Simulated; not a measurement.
# SnVPt, PBE +U with spin-orbit coupling: a self-consistent calculation at fixed positions

Program: an electronic-structure code (development build), plane waves with its own PAW datasets. The cell is a known structure type with other elements put in, then strained and with its atoms displaced. It was generated, and needn't be a real material.

## Input

Lengths are in Å, energies in eV and positions fractional. Keys for the starting density, mixing and convergence are left out.

```yaml
crystal:
  lattice:
    - [0.005438, 3.036177, 3.04161]
    - [3.029126, -0.008098, 3.055146]
    - [3.007076, 3.027664, 0.013951]
  atoms:
    - { symbol: Sn, position: [0.550936, 0.540861, 0.427022] }
    - { symbol: V, position: [0.931187, 0.064803, 0.989012], spin: 2, spin_axis: [0.01118, -0.1323, 0.99115] }
    - { symbol: Pt, position: [0.303207, 0.160952, 0.34129] }
kpoints:
  mp_grid: { grid: [5, 5, 5], shift: [0.0, 0.5, 0.0] }
magnetization:
  noncollinear: true
  spin_orbit: true
scf:
  occupations: { method: cold, width: 0.0133 }
hamiltonian:
  pseudopotentials: { kind: paw_fr }
  xc: pbe
  hubbard:
    projectors: all-electron-ortho-atomic
    sites: [{ species: V, l: d, u_eff: 4.69 }]
basis:
  ecutwfc: 420
```

## Result

- Free energy: -21490.9624 eV per cell, -7163.6541 eV per atom (its zero depends on the PAW datasets)
- Energy extrapolated to zero smearing: -21490.9624 eV per cell
- Valence electrons: 45
- k-points at the start of the run: 125
- Spin: spinor wavefunctions
- Total spin moment of the cell: about (1.8, 0.6, 1.8) μB

Electrons near each atom are the smooth valence density's integral over a sphere (radii in Å: Sn 1.40, V 1.40, Pt 1.40). The spheres may overlap, only waves up to 11 Å⁻¹ are summed, and the values aren't ionic charges. The spin moments are the program's own, under a smooth weight round each atom that overlaps its neighbours', so an atom can show some of a neighbour's spin and they needn't add up to the total.

| Atom | Electrons | Spin moment (x, y, z), μB |
|---|---|---|
| Sn 1 | 12.85 | -0.02, -0.01, -0.02 |
| V 2 | 12.51 | 1.56, 0.52, 1.54 |
| Pt 3 | 17.69 | 0.00, 0.00, 0.00 |

Eigenvalues of the Hubbard occupation matrices (spin and orbital together):

- V 2 3d: 0.04 0.06 0.08 0.11 0.16 0.19 0.40 0.88 0.93 0.94

Long-wave Fourier components of the smooth valence density, as its integral over the cell times exp(-iG·r), in electrons:

| h k l | d, Å | Re | Im |
|---|---|---|---|
| 0 1 0 | 3.517 | 6.21 | -11.8 |
| 1 1 1 | 3.504 | 4.28 | 13.5 |
| 1 0 0 | 3.496 | -4.44 | -4.82 |
| 0 0 1 | 3.482 | -5.77 | -13.7 |
| 1 1 0 | 3.041 | 4.61 | -6.75 |
| 1 0 1 | 3.036 | 8.77 | 13.9 |
| 0 1 1 | 3.015 | 4.98 | -1.02 |
| 1 2 1 | 2.151 | 18.2 | -2.49 |
| 2 1 1 | 2.149 | 16.1 | -3.77 |
| 0 1 -1 | 2.148 | 12.9 | -0.16 |
| 1 -1 0 | 2.145 | 14.2 | -1.29 |
| 1 1 2 | 2.134 | 15.8 | -2.70 |
| 1 0 -1 | 2.132 | 16.8 | -0.12 |
| 1 2 0 | 1.838 | -2.12 | 5.23 |

This state isn't known to be the ground state.
